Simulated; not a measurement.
# BYbRh3, PBE: a self-consistent calculation at fixed positions

Program: an electronic-structure code (development build), plane waves with its own PAW datasets. The cell is strained, with displaced atoms. It was generated, and needn't be a real material.

## Input

Lengths are in Å, energies in eV and positions fractional. Keys for the starting density, mixing and convergence are left out.

```yaml
crystal:
  lattice:
    - [4.072724, 0.069732, 0.024388]
    - [0.069732, 3.949713, -0.068669]
    - [0.024388, -0.068669, 4.030076]
  atoms:
    - { symbol: B, position: [0.543189, 0.504752, 0.455827] }
    - { symbol: Yb, position: [0.999268, 0.015362, 0.994891] }
    - { symbol: Rh, position: [0.972001, 0.485118, 0.507887] }
    - { symbol: Rh, position: [0.513781, 0.986897, 0.495203] }
    - { symbol: Rh, position: [0.51089, 0.500222, 0.006518] }
kpoints:
  mp_grid: { grid: [5, 5, 5], shift: [0.5, 0.0, 0.5] }
magnetization:
  spin_polarized: false
scf:
  occupations: { method: fermi_dirac }
  lower_state_search: "off"
hamiltonian:
  pseudopotentials: { kind: paw }
  xc: pbe
basis:
  ecutwfc: 420
```

## Result

- Free energy: -33160.5282 eV per cell, -6632.1056 eV per atom (its zero depends on the PAW datasets)
- Energy extrapolated to zero smearing: -33160.3783 eV per cell
- Valence electrons: 78
- k-points at the start of the run: 63
- Spin: not polarised

Electrons near each atom are the smooth valence density's integral over a sphere (radii in Å: B 1.15, Yb 1.40, Rh 1.40). The spheres may overlap, only waves up to 11 Å⁻¹ are summed, and the values aren't ionic charges.

| Atom | Electrons |
|---|---|
| B 1 | 4.48 |
| Yb 2 | 22.38 |
| Rh 3 | 16.87 |
| Rh 4 | 16.82 |
| Rh 5 | 16.83 |

Long-wave Fourier components of the smooth valence density, as the integral over the cell of the density times exp(-iG·r), in electrons:

| h k l | d, Å | Re | Im |
|---|---|---|---|
| 1 0 0 | 4.071 | 4.01 | 4.99 |
| 0 0 1 | 4.028 | 4.15 | -0.24 |
| 0 1 0 | 3.946 | 4.02 | -1.88 |
| 1 1 0 | 2.884 | 7.18 | -5.39 |
| 1 0 1 | 2.882 | 7.07 | -0.17 |
| 0 1 -1 | 2.869 | 6.67 | -1.99 |
| 1 0 -1 | 2.845 | 6.88 | -4.41 |
| 1 -1 0 | 2.785 | 6.87 | 1.44 |
| 0 1 1 | 2.771 | 6.82 | -0.94 |
| 1 1 -1 | 2.363 | 37.7 | 1.00 |
| 1 -1 1 | 2.327 | 37.2 | 0.02 |
| 1 1 1 | 2.327 | 37.2 | 0.34 |
| 1 -1 -1 | 2.256 | 36.0 | 0.65 |
| 2 0 0 | 2.035 | 32.4 | 0.07 |

This state isn't known to be the ground state.
